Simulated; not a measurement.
# PdLu, r2SCAN +U: a self-consistent calculation at fixed positions

Program: an electronic-structure code (development build), plane waves with its own PAW datasets. The cell is a slab in vacuum. It was generated, and needn't be a real material.

## Input

Lengths are in Å, energies in eV and positions fractional. Keys for the starting density, mixing and convergence are left out.

```yaml
crystal:
  lattice:
    - [3.477872, 0.0, 0.0]
    - [-0.120705, 3.243593, 0.0]
    - [0.0, 0.0, 12.988224]
  atoms:
    - { symbol: Pd, position: [0.903766, 0.043851, 0.05304] }
    - { symbol: Lu, position: [0.617073, 0.537973, 0.178692] }
kpoints:
  mp_grid: { grid: [5, 6, 1], shift: [0.0, 0.0, 0.0] }
magnetization:
  spin_polarized: false
scf:
  occupations: { method: cold, width: 0.0316 }
  lower_state_search: "off"
hamiltonian:
  pseudopotentials: { kind: paw }
  xc: r2scan
  hubbard:
    projectors: all-electron-ortho-atomic
    sites: [{ species: Pd, l: d, u_eff: 3.06 }]
basis:
  ecutwfc: 500
```

## Result

- Free energy: -21727.4266 eV per cell, -10863.7133 eV per atom (its zero depends on the PAW datasets)
- Energy extrapolated to zero smearing: -21727.4266 eV per cell
- Valence electrons: 43
- k-points at the start of the run: 16
- Spin: not polarised

Electrons near each atom are the smooth valence density's integral over a sphere (radii in Å: Pd 1.40, Lu 1.40). The spheres may overlap, only waves up to 11 Å⁻¹ are summed, and the values aren't ionic charges.

| Atom | Electrons |
|---|---|
| Pd 1 | 17.36 |
| Lu 2 | 22.95 |

Eigenvalues of the Hubbard occupation matrices (for one spin):

- Pd 1 4d: 0.91 0.94 0.94 0.95 0.96

Long-wave Fourier components of the smooth valence density, as its integral over the cell times exp(-iG·r), in electrons:

| h k l | d, Å | Re | Im |
|---|---|---|---|
| 0 0 1 | 12.988 | 27.2 | -27.6 |
| 0 0 2 | 6.494 | -1.21 | -27.8 |
| 0 0 3 | 4.329 | -12.1 | -7.86 |
| 1 0 0 | 3.475 | -2.99 | 19.7 |
| 1 0 1 | 3.357 | 17.3 | 20.8 |
| 1 0 -1 | 3.357 | -9.39 | 3.53 |
| 0 0 4 | 3.247 | -1.31 | 5.40 |
| 0 1 0 | 3.244 | -5.34 | 0.83 |
| 0 1 1 | 3.147 | 6.23 | 10.1 |
| 0 1 -1 | 3.147 | 0.97 | -12.7 |
| 1 0 2 | 3.064 | 29.0 | 2.02 |
| 1 0 -2 | 3.064 | 2.20 | -5.85 |
| 0 1 2 | 2.902 | 19.8 | 1.00 |
| 0 1 -2 | 2.902 | 17.5 | -10.8 |

This state isn't known to be the ground state.
